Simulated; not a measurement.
# F4Ge, a composed functional: a self-consistent calculation at fixed positions

Program: an electronic-structure code (development build), plane waves with its own PAW datasets. The cell is a crystal's, with a point defect. It was generated, and needn't be a real material.

## Input

Lengths are in Å, energies in eV and positions fractional. Keys for the starting density, mixing and convergence are left out.

```yaml
crystal:
  lattice:
    - [-2.712454, 2.738578, 2.69478]
    - [2.756177, -2.738985, 2.738909]
    - [2.728642, 2.755173, -2.695186]
  atoms:
    - { symbol: F, position: [0.358639, 0.379447, 0.311842] }
    - { symbol: F, position: [0.664252, 0.055923, 0.059312] }
    - { symbol: Ge, position: [0.00585, 0.022591, 0.6692] }
    - { symbol: F, position: [0.037677, 0.658707, 0.017161] }
    - { symbol: F, position: [0.012076, 0.973084, 0.998138] }
kpoints:
  mp_grid: { grid: [5, 5, 5], shift: [0.0, 0.5, 0.5] }
magnetization:
  spin_polarized: false
scf:
  occupations: { method: fermi_dirac }
  lower_state_search: "off"
hamiltonian:
  pseudopotentials: { kind: paw }
  xc: { exchange: r2scan, correlation: pbe }
basis:
  ecutwfc: 500
```

## Result

- Free energy: -7528.7621 eV per cell, -1505.7524 eV per atom (its zero depends on the PAW datasets)
- Energy extrapolated to zero smearing: -7528.7088 eV per cell
- Valence electrons: 42
- k-points at the start of the run: 63
- Spin: not polarised

Electrons near each atom are the smooth valence density's integral over a sphere (radii in Å: F 0.96, Ge 1.40). The spheres may overlap, only waves up to 11 Å⁻¹ are summed, and the values aren't ionic charges.

| Atom | Electrons |
|---|---|
| F 1 | 6.60 |
| F 2 | 6.59 |
| Ge 3 | 13.16 |
| F 4 | 6.57 |
| F 5 | 6.85 |

Long-wave Fourier components of the smooth valence density, as its integral over the cell times exp(-iG·r), in electrons:

| h k l | d, Å | Re | Im |
|---|---|---|---|
| 0 0 1 | 3.893 | 10.0 | 0.71 |
| 0 1 0 | 3.891 | 14.3 | -1.79 |
| 1 -1 0 | 3.870 | 13.1 | 0.24 |
| 0 1 -1 | 3.864 | 7.23 | -5.15 |
| 1 0 0 | 3.863 | 15.2 | -1.70 |
| 1 0 -1 | 3.829 | 7.13 | -8.24 |
| 1 -1 1 | 2.747 | -8.38 | 2.62 |
| 1 -1 -1 | 2.742 | -9.60 | -7.47 |
| 1 1 -1 | 2.717 | -10.4 | 0.16 |
| 0 1 1 | 2.252 | 1.12 | 13.5 |
| 1 0 1 | 2.248 | 1.84 | 13.8 |
| 1 -2 0 | 2.244 | 3.38 | 8.61 |
| 1 -2 1 | 2.240 | -1.43 | 13.8 |
| 1 1 0 | 2.240 | 9.73 | 11.9 |

This state isn't known to be the ground state.
